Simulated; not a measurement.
# C6OH6, r2SCAN: a self-consistent calculation at fixed positions

Program: an electronic-structure code (development build), plane waves with its own PAW datasets. The system is an isolated atom, molecule or cluster in a periodic box.

## Input

Lengths are in Å, energies in eV and positions fractional. Keys for the starting density, mixing and convergence are left out.

```yaml
crystal:
  lattice:
    - [15.606953, 0.0, 0.0]
    - [0.0, 14.048784, 0.0]
    - [0.0, 0.0, 17.318026]
  atoms:
    - { symbol: C, position: [0.564930957, 0.539205217, 0.479937835] }
    - { symbol: C, position: [0.563198035, 0.542019072, 0.555841776] }
    - { symbol: C, position: [0.502739622, 0.492898087, 0.598327914] }
    - { symbol: C, position: [0.427710127, 0.45611645, 0.545994586] }
    - { symbol: C, position: [0.434027354, 0.45402888, 0.465860582] }
    - { symbol: C, position: [0.493444331, 0.50167624, 0.427007761] }
    - { symbol: O, position: [0.504027698, 0.51023976, 0.352748413] }
    - { symbol: H, position: [0.62383329, 0.582112164, 0.447922419] }
    - { symbol: H, position: [0.616536122, 0.566744617, 0.58995225] }
    - { symbol: H, position: [0.49094702, 0.481183929, 0.660999706] }
    - { symbol: H, position: [0.37616671, 0.417887836, 0.586763277] }
    - { symbol: H, position: [0.382821342, 0.42807832, 0.442131302] }
    - { symbol: H, position: [0.553352305, 0.472754273, 0.339000294] }
kpoints:
  mp_grid: { grid: [1, 1, 1], shift: [0.0, 0.0, 0.0] }
magnetization:
  spin_polarized: false
scf:
  occupations: { method: fermi_dirac }
  lower_state_search: "off"
hamiltonian:
  pseudopotentials: { kind: paw }
  xc: r2scan
basis:
  ecutwfc: 500
```

## Result

- Free energy: -2170.7976 eV per cell, -166.9844 eV per atom (its zero depends on the PAW datasets)
- Energy extrapolated to zero smearing: -2170.7976 eV per cell
- Valence electrons: 36
- k-points at the start of the run: 1
- Spin: not polarised

Electrons near each atom are the smooth valence density's integral over a sphere (radii in Å: C 1.06, O 0.95, H 0.66). The spheres may overlap, only waves up to 11 Å⁻¹ are summed, and the values aren't ionic charges.

| Atom | Electrons |
|---|---|
| C 1 | 4.51 |
| C 2 | 4.88 |
| C 3 | 4.43 |
| C 4 | 4.32 |
| C 5 | 4.99 |
| C 6 | 5.11 |
| O 7 | 6.12 |
| H 8 | 0.73 |
| H 9 | 0.89 |
| H 10 | 0.84 |
| H 11 | 0.75 |
| H 12 | 1.04 |
| H 13 | 1.06 |

Long-wave Fourier components of the smooth valence density, as its integral over the cell times exp(-iG·r), in electrons:

| h k l | d, Å | Re | Im |
|---|---|---|---|
| 0 0 1 | 17.318 | -30.1 | -2.67 |
| 1 0 0 | 15.607 | -32.9 | 0.02 |
| 0 1 0 | 14.049 | -34.1 | -0.18 |
| 1 0 1 | 11.594 | 27.4 | 2.93 |
| 1 0 -1 | 11.594 | 27.2 | -2.72 |
| 0 1 1 | 10.910 | 28.8 | 2.92 |
| 0 1 -1 | 10.910 | 28.1 | -2.51 |
| 1 1 0 | 10.441 | 28.5 | 0.07 |
| 1 -1 0 | 10.441 | 34.0 | -0.17 |
| 1 1 1 | 8.942 | -23.7 | -3.30 |
| 1 1 -1 | 8.942 | -22.9 | 2.85 |
| 1 -1 1 | 8.942 | -28.2 | -2.53 |
| 1 -1 -1 | 8.942 | -28.7 | 2.71 |
| 0 0 2 | 8.659 | 16.5 | 2.41 |

This state isn't known to be the ground state.
